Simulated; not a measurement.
# C8La6Ni2, PBE: a self-consistent calculation at fixed positions

Program: an electronic-structure code (development build), plane waves with its own PAW datasets. The cell is a known structure type with other elements put in, then strained and with its atoms displaced. It was generated, and needn't be a real material.

## Input

Lengths are in Å, energies in eV and positions fractional. Keys for the starting density, mixing and convergence are left out.

```yaml
crystal:
  lattice:
    - [6.224641, -0.026751, -0.028858]
    - [3.14156, -6.781524, -0.020653]
    - [1.675519, -0.012572, -6.155792]
  atoms:
    - { symbol: C, position: [0.3007, 0.255332, 0.917369] }
    - { symbol: C, position: [0.442188, 0.266602, 0.07518] }
    - { symbol: C, position: [0.712953, 0.733213, 0.085328] }
    - { symbol: C, position: [0.545636, 0.742907, 0.920894] }
    - { symbol: C, position: [0.048368, 0.744786, 0.409817] }
    - { symbol: C, position: [0.208585, 0.738538, 0.588788] }
    - { symbol: C, position: [0.957978, 0.259784, 0.573619] }
    - { symbol: C, position: [0.790902, 0.259691, 0.414619] }
    - { symbol: La, position: [0.186314, 0.622914, 0.991687] }
    - { symbol: La, position: [0.808262, 0.387161, 0.980525] }
    - { symbol: La, position: [0.314666, 0.376889, 0.499892] }
    - { symbol: La, position: [0.67899, 0.63097, 0.499647] }
    - { symbol: La, position: [0.750599, 0.008343, 0.76244] }
    - { symbol: La, position: [0.237353, 0.995739, 0.241186] }
    - { symbol: Ni, position: [0.269597, 0.994866, 0.731974] }
    - { symbol: Ni, position: [0.71642, 0.002752, 0.269281] }
kpoints:
  mp_grid: { grid: [4, 3, 3], shift: [0.0, 0.0, 0.5] }
magnetization:
  spin_polarized: false
scf:
  occupations: { method: fermi_dirac }
  lower_state_search: "off"
hamiltonian:
  pseudopotentials: { kind: paw }
  xc: pbe
basis:
  ecutwfc: 420
```

## Result

- Free energy: -51184.7750 eV per cell, -3199.0484 eV per atom (its zero depends on the PAW datasets)
- Energy extrapolated to zero smearing: -51184.5938 eV per cell
- Valence electrons: 134
- k-points at the start of the run: 19
- Spin: not polarised

Electrons near each atom are the smooth valence density's integral over a sphere (radii in Å: C 1.06, La 1.40, Ni 1.38). The spheres may overlap, only waves up to 11 Å⁻¹ are summed, and the values aren't ionic charges.

| Atom | Electrons |
|---|---|
| C 1 | 3.84 |
| C 2 | 3.84 |
| C 3 | 3.73 |
| C 4 | 3.75 |
| C 5 | 3.66 |
| C 6 | 3.70 |
| C 7 | 3.72 |
| C 8 | 3.70 |
| La 9 | 8.42 |
| La 10 | 8.39 |
| La 11 | 8.39 |
| La 12 | 8.39 |
| La 13 | 8.38 |
| La 14 | 8.38 |
| Ni 15 | 17.39 |
| Ni 16 | 17.37 |

Long-wave Fourier components of the smooth valence density, as its integral over the cell times exp(-iG·r), in electrons:

| h k l | d, Å | Re | Im |
|---|---|---|---|
| 0 1 0 | 6.768 | 24.3 | 0.79 |
| 0 0 1 | 6.148 | -2.74 | 1.20 |
| 1 1 0 | 5.500 | -3.66 | -0.23 |
| 1 0 0 | 5.468 | -5.47 | -0.56 |
| 1 1 1 | 4.715 | 18.9 | 1.87 |
| 1 0 1 | 4.690 | 19.2 | 0.90 |
| 0 1 1 | 4.555 | -3.36 | -0.50 |
| 0 1 -1 | 4.547 | -3.61 | 0.96 |
| 1 1 -1 | 3.675 | -25.3 | -1.26 |
| 1 0 -1 | 3.668 | -24.7 | -0.79 |
| 1 2 0 | 3.619 | -1.71 | 0.16 |
| 1 -1 0 | 3.592 | -4.90 | -0.48 |
| 0 2 0 | 3.384 | 17.9 | 0.12 |
| 1 2 1 | 3.368 | 9.88 | 1.41 |

This state isn't known to be the ground state.
